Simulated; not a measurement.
# PrSe, a composed functional +U: a self-consistent calculation at fixed positions

Program: an electronic-structure code (development build), plane waves with its own PAW datasets. The cell is a known structure type with other elements put in, at an estimated volume. It was generated, and needn't be a real material.

## Input

Lengths are in Å, energies in eV and positions fractional. Keys for the starting density, mixing and convergence are left out.

```yaml
crystal:
  lattice:
    - [0.0, 2.998248, 2.998248]
    - [2.998248, 0.0, 2.998248]
    - [2.998248, 2.998248, 0.0]
  atoms:
    - { symbol: Pr, position: [0.0, 0.0, 0.0] }
    - { symbol: Se, position: [0.5, 0.5, 0.5] }
kpoints:
  mp_grid: { grid: [5, 5, 5], shift: [0.0, 0.0, 0.0] }
magnetization:
  spin_polarized: false
scf:
  occupations: { method: fermi_dirac }
hamiltonian:
  pseudopotentials: { kind: paw }
  xc: { exchange: { rpbe: 0.8, slater: 0.2 }, correlation: lyp }
  hubbard:
    projectors: all-electron-ortho-atomic
    sites: [{ species: Pr, l: f, u: 3.37, j: 0.92 }]
basis:
  ecutwfc: 420
```

## Result

- Free energy: -12336.6865 eV per cell, -6168.3432 eV per atom (its zero depends on the PAW datasets)
- Energy extrapolated to zero smearing: -12336.5284 eV per cell
- Valence electrons: 29
- k-points at the start of the run: 63 (the crystal's symmetry wasn't imposed)
- Spin: not polarised

Electrons near each atom are the smooth valence density's integral over a sphere (radii in Å: Pr 1.40, Se 1.40). The spheres may overlap, only waves up to 11 Å⁻¹ are summed, and the values aren't ionic charges.

| Atom | Electrons |
|---|---|
| Pr 1 | 10.45 |
| Se 2 | 15.24 |

Eigenvalues of the Hubbard occupation matrices (for one spin):

- Pr 1 4f: 0.01 0.01 0.01 0.02 0.38 0.39 0.39

Long-wave Fourier components of the smooth valence density, as its integral over the cell times exp(-iG·r), in electrons:

| h k l | d, Å | Re | Im |
|---|---|---|---|
| 0 0 1 | 3.462 | -5.18 | 0.00 |
| 0 1 0 | 3.462 | -5.18 | 0.00 |
| 1 0 0 | 3.462 | -5.18 | 0.00 |
| 1 1 1 | 3.462 | -5.18 | 0.00 |
| 0 1 1 | 2.998 | 16.6 | 0.00 |
| 1 0 1 | 2.998 | 16.6 | 0.00 |
| 1 1 0 | 2.998 | 16.6 | 0.00 |
| 1 2 1 | 2.120 | 11.1 | 0.00 |
| 2 1 1 | 2.120 | 11.2 | 0.00 |
| 0 1 -1 | 2.120 | 11.1 | 0.00 |
| 1 0 -1 | 2.120 | 11.2 | 0.00 |
| 1 1 2 | 2.120 | 11.2 | 0.00 |
| 1 -1 0 | 2.120 | 11.1 | 0.00 |
| 1 1 -1 | 1.808 | -5.18 | 0.00 |

This state isn't known to be the ground state.
